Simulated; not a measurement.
# ZrRb2Cl6, r2SCAN: a self-consistent calculation at fixed positions

Program: an electronic-structure code (development build), plane waves with its own PAW datasets. The cell is a known structure type with other elements put in, at an estimated volume, with no exact symmetry. It was generated, and needn't be a real material.

## Input

Lengths are in Å, energies in eV and positions fractional. Keys for the starting density, mixing and convergence are left out.

```yaml
crystal:
  lattice:
    - [-0.00331518, 5.21780174, 5.20142404]
    - [5.1791138, 0.00950056, 5.1886083]
    - [5.17961543, 5.20548661, 0.00899995]
  atoms:
    - { symbol: Zr, position: [0.011358, 0.013339, 0.998336] }
    - { symbol: Rb, position: [0.270421, 0.244524, 0.243503] }
    - { symbol: Rb, position: [0.746991, 0.752325, 0.775696] }
    - { symbol: Cl, position: [0.746045, 0.242942, 0.248847] }
    - { symbol: Cl, position: [0.249066, 0.766102, 0.255618] }
    - { symbol: Cl, position: [0.268532, 0.720459, 0.813] }
    - { symbol: Cl, position: [0.781841, 0.216407, 0.758271] }
    - { symbol: Cl, position: [0.251712, 0.254137, 0.750717] }
    - { symbol: Cl, position: [0.770737, 0.762466, 0.224971] }
kpoints:
  mp_grid: { grid: [3, 3, 3], shift: [0.0, 0.0, 0.5] }
magnetization:
  spin_polarized: false
scf:
  occupations: { method: fermi_dirac, width: 0.0657 }
  lower_state_search: "off"
hamiltonian:
  pseudopotentials: { kind: paw }
  xc: r2scan
basis:
  ecutwfc: 500
```

## Result

- Free energy: -17272.4461 eV per cell, -1919.1607 eV per atom (its zero depends on the PAW datasets)
- Energy extrapolated to zero smearing: -17272.4461 eV per cell
- Valence electrons: 72
- k-points at the start of the run: 14
- Spin: not polarised

Electrons near each atom are the smooth valence density's integral over a sphere (radii in Å: Zr 1.40, Rb 1.40, Cl 1.28). The spheres may overlap, only waves up to 11 Å⁻¹ are summed, and the values aren't ionic charges.

| Atom | Electrons |
|---|---|
| Zr 1 | 9.81 |
| Rb 2 | 7.44 |
| Rb 3 | 7.43 |
| Cl 4 | 6.24 |
| Cl 5 | 6.23 |
| Cl 6 | 6.25 |
| Cl 7 | 6.25 |
| Cl 8 | 6.23 |
| Cl 9 | 6.24 |

Long-wave Fourier components of the smooth valence density, as the integral over the cell of the density times exp(-iG·r), in electrons:

| h k l | d, Å | Re | Im |
|---|---|---|---|
| 1 0 0 | 6.007 | 9.48 | -0.76 |
| 1 1 1 | 6.002 | 10.5 | -1.50 |
| 0 0 1 | 5.988 | 14.3 | -0.45 |
| 0 1 0 | 5.987 | 11.1 | -0.68 |
| 1 0 1 | 5.207 | 6.52 | 0.03 |
| 1 1 0 | 5.191 | 6.98 | 0.90 |
| 0 1 1 | 5.181 | 7.08 | 1.29 |
| 2 1 1 | 3.684 | 7.86 | -1.95 |
| 1 -1 0 | 3.674 | 8.89 | 2.01 |
| 1 1 2 | 3.672 | 9.28 | 1.39 |
| 0 1 -1 | 3.668 | 7.86 | 2.95 |
| 1 0 -1 | 3.668 | 8.51 | -1.00 |
| 1 2 1 | 3.666 | 8.03 | -1.89 |
| 2 0 1 | 3.142 | 2.65 | 0.25 |

This state isn't known to be the ground state.
